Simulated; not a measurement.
# H2Cu2O8, a composed functional: a self-consistent calculation at fixed positions

Program: an electronic-structure code (development build), plane waves with its own PAW datasets. The cell is a known structure type with other elements put in, at an estimated volume. It was generated, and needn't be a real material.

## Input

Lengths are in Å, energies in eV and positions fractional. Keys for the starting density, mixing and convergence are left out.

```yaml
crystal:
  lattice:
    - [4.39677869, 0.0, 0.0]
    - [0.67221555, 5.4200349, 0.0]
    - [-0.19042445, -0.10806949, 4.56102845]
  atoms:
    - { symbol: H, position: [0.02109, 0.17346, 0.25401] }
    - { symbol: H, position: [0.97891, 0.82654, 0.74599] }
    - { symbol: Cu, position: [0.4956, 0.6596, 0.2456] }
    - { symbol: Cu, position: [0.5044, 0.3404, 0.7544] }
    - { symbol: O, position: [0.251, 0.3543, 0.426] }
    - { symbol: O, position: [0.749, 0.6457, 0.574] }
    - { symbol: O, position: [0.217, 0.8825, 0.43] }
    - { symbol: O, position: [0.783, 0.1175, 0.57] }
    - { symbol: O, position: [0.734, 0.3803, 0.096] }
    - { symbol: O, position: [0.266, 0.6197, 0.904] }
    - { symbol: O, position: [0.783, 0.9075, 0.053] }
    - { symbol: O, position: [0.217, 0.0925, 0.947] }
kpoints:
  mp_grid: { grid: [4, 4, 4], shift: [0.5, 0.5, 0.5] }
magnetization:
  spin_polarized: false
scf:
  occupations: { method: fermi_dirac }
  lower_state_search: "off"
hamiltonian:
  pseudopotentials: { kind: paw }
  xc:
    exchange: { pbe: { weight: 1.0, kappa: 1.273, mu: 0.1983 } }
    correlation: pbe
basis:
  ecutwfc: 420
```

## Result

- Free energy: -17776.2042 eV per cell, -1481.3503 eV per atom (its zero depends on the PAW datasets)
- Energy extrapolated to zero smearing: -17775.9624 eV per cell
- Valence electrons: 88
- k-points at the start of the run: 32
- Spin: not polarised

Electrons near each atom are the smooth valence density's integral over a sphere (radii in Å: H 0.66, Cu 1.40, O 0.95). The spheres may overlap, only waves up to 11 Å⁻¹ are summed, and the values aren't ionic charges.

| Atom | Electrons |
|---|---|
| H 1 | 0.37 |
| H 2 | 0.37 |
| Cu 3 | 19.70 |
| Cu 4 | 19.70 |
| O 5 | 5.38 |
| O 6 | 5.38 |
| O 7 | 5.32 |
| O 8 | 5.32 |
| O 9 | 5.48 |
| O 10 | 5.48 |
| O 11 | 5.21 |
| O 12 | 5.21 |

Long-wave Fourier components of the smooth valence density, as its integral over the cell times exp(-iG·r), in electrons:

| h k l | d, Å | Re | Im |
|---|---|---|---|
| 0 1 0 | 5.418 | -15.2 | 0.00 |
| 0 0 1 | 4.561 | 0.55 | 0.00 |
| 1 0 0 | 4.360 | -28.1 | 0.00 |
| 1 1 0 | 3.619 | 21.5 | 0.00 |
| 0 1 -1 | 3.531 | -22.0 | 0.00 |
| 0 1 1 | 3.449 | 21.9 | 0.00 |
| 1 0 -1 | 3.214 | -0.70 | 0.00 |
| 1 -1 0 | 3.211 | 19.1 | 0.00 |
| 1 0 1 | 3.093 | -2.18 | 0.00 |
| 1 1 -1 | 2.904 | 27.1 | 0.00 |
| 1 1 1 | 2.772 | -21.4 | 0.00 |
| 0 2 0 | 2.709 | -9.56 | 0.00 |
| 1 -1 -1 | 2.643 | -21.5 | 0.00 |
| 1 -1 1 | 2.608 | 20.6 | 0.00 |

This state isn't known to be the ground state.
